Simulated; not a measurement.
# HgSnCu2S4, PBE +U: a self-consistent calculation at fixed positions

Program: an electronic-structure code (development build), plane waves with its own PAW datasets. The cell is strained, with displaced atoms. It was generated, and needn't be a real material.

## Input

Lengths are in Å, energies in eV and positions fractional. Keys for the starting density, mixing and convergence are left out.

```yaml
crystal:
  lattice:
    - [-0.162768, 5.797198, 0.201534]
    - [5.782214, -0.162768, -0.211854]
    - [3.015889, 2.621091, -5.630366]
  atoms:
    - { symbol: Hg, position: [0.042908, 0.036467, 0.944664] }
    - { symbol: Sn, position: [0.522068, 0.517036, 0.015616] }
    - { symbol: Cu, position: [0.260574, 0.740323, 0.495962] }
    - { symbol: Cu, position: [0.753849, 0.26899, 0.465913] }
    - { symbol: S, position: [0.592249, 0.615859, 0.261117] }
    - { symbol: S, position: [0.479212, 0.909467, 0.718468] }
    - { symbol: S, position: [0.123694, 0.126671, 0.233197] }
    - { symbol: S, position: [0.907948, 0.412376, 0.703283] }
kpoints:
  mp_grid: { grid: [4, 4, 3], shift: [0.0, 0.5, 0.5] }
magnetization:
  spin_polarized: true
scf:
  occupations: { method: fermi_dirac }
hamiltonian:
  pseudopotentials: { kind: paw }
  xc: pbe
  hubbard:
    projectors: all-electron-ortho-atomic
    sites:
      - { species: Cu, l: d, u_eff: 1.52 }
      - { species: S, l: p, u_eff: 0.0 }
    v: [{ species: [Cu, S], l: [d, p], v: 1.28, r_cut: 2.501 }]
total_charge: -1
basis:
  ecutwfc: 420
```

## Result

- Free energy: -36688.6238 eV per cell, -4586.0780 eV per atom (its zero depends on the PAW datasets)
- Energy extrapolated to zero smearing: -36688.5811 eV per cell
- Valence electrons: 97
- k-points at the start of the run: 24
- Spin: collinear, with every site's spin moment under 0.01 μB

Electrons near each atom are the smooth valence density's integral over a sphere (radii in Å: Hg 1.40, Sn 1.40, Cu 1.40, S 1.32). The spheres may overlap, only waves up to 11 Å⁻¹ are summed, and the values aren't ionic charges.

| Atom | Electrons |
|---|---|
| Hg 1 | 18.64 |
| Sn 2 | 12.53 |
| Cu 3 | 18.46 |
| Cu 4 | 18.71 |
| S 5 | 5.59 |
| S 6 | 5.54 |
| S 7 | 5.36 |
| S 8 | 5.41 |

Long-wave Fourier components of the smooth valence density, as its integral over the cell times exp(-iG·r), in electrons:

| h k l | d, Å | Re | Im |
|---|---|---|---|
| 0 0 1 | 5.604 | -8.95 | 0.39 |
| 1 0 0 | 5.283 | 3.08 | -1.69 |
| 0 1 1 | 5.280 | 6.16 | 4.17 |
| 1 0 1 | 5.004 | 7.59 | 2.89 |
| 0 1 0 | 4.986 | 1.85 | -2.67 |
| 1 -1 0 | 4.193 | -6.69 | 1.80 |
| 1 1 1 | 3.979 | -8.90 | -11.1 |
| 1 -1 -1 | 3.530 | 55.4 | 3.58 |
| 1 1 2 | 3.249 | 50.2 | 15.4 |
| 0 1 2 | 3.241 | 5.55 | 8.74 |
| 1 1 0 | 3.240 | 47.2 | -21.1 |
| 1 0 -1 | 3.238 | 1.84 | -7.51 |
| 1 -1 1 | 3.208 | 51.0 | -5.64 |
| 1 0 2 | 3.047 | -1.14 | 5.29 |

This state isn't known to be the ground state.
